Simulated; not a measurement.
# Tb3Pd3Bi3, a composed functional: a self-consistent calculation at fixed positions

Program: an electronic-structure code (development build), plane waves with its own PAW datasets. The cell is a known structure type with other elements put in, at an estimated volume. It was generated, and needn't be a real material.

## Input

Lengths are in Å, energies in eV and positions fractional. Keys for the starting density, mixing and convergence are left out.

```yaml
crystal:
  lattice:
    - [3.927152, 6.802023, 0.0]
    - [-3.927152, 6.802023, 0.0]
    - [0.0, 0.0, 3.821259]
  atoms:
    - { symbol: Tb, position: [0.585, 0.415, 0.5] }
    - { symbol: Tb, position: [0.415, 0.0, 0.5] }
    - { symbol: Tb, position: [0.0, 0.585, 0.5] }
    - { symbol: Pd, position: [0.0, 0.0, 0.5] }
    - { symbol: Bi, position: [0.245, 0.755, 0.0] }
    - { symbol: Bi, position: [0.755, 0.0, 0.0] }
    - { symbol: Bi, position: [0.0, 0.245, 0.0] }
    - { symbol: Pd, position: [0.3333, 0.3334, 0.0] }
    - { symbol: Pd, position: [0.6667, 0.6666, 0.0] }
kpoints:
  mp_grid: { grid: [3, 3, 5], shift: [0.0, 0.0, 0.0] }
magnetization:
  spin_polarized: false
scf:
  occupations: { method: fermi_dirac }
  lower_state_search: "off"
hamiltonian:
  pseudopotentials: { kind: paw }
  xc: { exchange: { rpw86: 0.8, slater: 0.2 }, correlation: pbe }
basis:
  ecutwfc: 420
```

## Result

- Free energy: -87873.8732 eV per cell, -9763.7637 eV per atom (its zero depends on the PAW datasets)
- Energy extrapolated to zero smearing: -87872.5962 eV per cell
- Valence electrons: 156
- k-points at the start of the run: 12
- Spin: not polarised

Electrons near each atom are the smooth valence density's integral over a sphere (radii in Å: Tb 1.40, Pd 1.40, Bi 1.40). The spheres may overlap, only waves up to 11 Å⁻¹ are summed, and the values aren't ionic charges.

| Atom | Electrons |
|---|---|
| Tb 1 | 16.90 |
| Tb 2 | 16.90 |
| Tb 3 | 16.90 |
| Pd 4 | 17.61 |
| Bi 5 | 13.03 |
| Bi 6 | 13.03 |
| Bi 7 | 13.03 |
| Pd 8 | 17.30 |
| Pd 9 | 17.30 |

Long-wave Fourier components of the smooth valence density, as its integral over the cell times exp(-iG·r), in electrons:

| h k l | d, Å | Re | Im |
|---|---|---|---|
| 0 1 0 | 6.802 | 1.58 | 0.00 |
| 1 0 0 | 6.802 | 1.60 | 0.00 |
| 1 1 0 | 6.802 | 1.60 | 0.00 |
| 1 2 0 | 3.927 | 15.0 | -6.77 |
| 1 -1 0 | 3.927 | 15.0 | -6.77 |
| 2 1 0 | 3.927 | 15.0 | 6.77 |
| 0 0 1 | 3.821 | 2.31 | 0.00 |
| 0 2 0 | 3.401 | 16.0 | 0.00 |
| 2 0 0 | 3.401 | 16.0 | 0.00 |
| 2 2 0 | 3.401 | 16.0 | 0.00 |
| 0 1 1 | 3.332 | -6.86 | 0.00 |
| 0 1 -1 | 3.332 | -6.86 | 0.00 |
| 1 0 1 | 3.332 | -6.85 | 0.00 |
| 1 0 -1 | 3.332 | -6.85 | 0.00 |

This state isn't known to be the ground state.
